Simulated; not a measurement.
# HoRu, PBE: a self-consistent calculation at fixed positions

Program: an electronic-structure code (development build), plane waves with its own PAW datasets. The cell is a known structure type with other elements put in, at an estimated volume. It was generated, and needn't be a real material.

## Input

Lengths are in Å, energies in eV and positions fractional. Keys for the starting density, mixing and convergence are left out.

```yaml
crystal:
  lattice:
    - [0.0, 2.574347, 2.574347]
    - [2.574347, 0.0, 2.574347]
    - [2.574347, 2.574347, 0.0]
  atoms:
    - { symbol: Ho, position: [0.0, 0.0, 0.0] }
    - { symbol: Ru, position: [0.5, 0.5, 0.5] }
kpoints:
  mp_grid: { grid: [6, 6, 6], shift: [0.0, 0.0, 0.0] }
magnetization:
  spin_polarized: false
scf:
  occupations: { method: gaussian, width: 0.0129 }
  lower_state_search: "off"
hamiltonian:
  pseudopotentials: { kind: paw }
  xc: pbe
basis:
  ecutwfc: 420
```

## Result

- Free energy: -17194.0991 eV per cell, -8597.0496 eV per atom (its zero depends on the PAW datasets)
- Energy extrapolated to zero smearing: -17194.0980 eV per cell
- Valence electrons: 37
- k-points at the start of the run: 16
- Spin: not polarised

Electrons near each atom are the smooth valence density's integral over a sphere (radii in Å: Ho 1.40, Ru 1.40). The spheres may overlap, only waves up to 11 Å⁻¹ are summed, and the values aren't ionic charges.

| Atom | Electrons |
|---|---|
| Ho 1 | 19.65 |
| Ru 2 | 15.54 |

Long-wave Fourier components of the smooth valence density, as its integral over the cell times exp(-iG·r), in electrons:

| h k l | d, Å | Re | Im |
|---|---|---|---|
| 0 0 1 | 2.973 | 3.87 | 0.00 |
| 0 1 0 | 2.973 | 3.87 | 0.00 |
| 1 0 0 | 2.973 | 3.87 | 0.00 |
| 1 1 1 | 2.973 | 3.87 | 0.00 |
| 0 1 1 | 2.574 | 20.4 | 0.00 |
| 1 0 1 | 2.574 | 20.4 | 0.00 |
| 1 1 0 | 2.574 | 20.4 | 0.00 |
| 0 1 -1 | 1.820 | 13.1 | 0.00 |
| 1 0 -1 | 1.820 | 13.1 | 0.00 |
| 1 1 2 | 1.820 | 13.1 | 0.00 |
| 1 -1 0 | 1.820 | 13.1 | 0.00 |
| 1 2 1 | 1.820 | 13.1 | 0.00 |
| 2 1 1 | 1.820 | 13.1 | 0.00 |
| 0 1 2 | 1.552 | 2.95 | 0.00 |

This state isn't known to be the ground state.
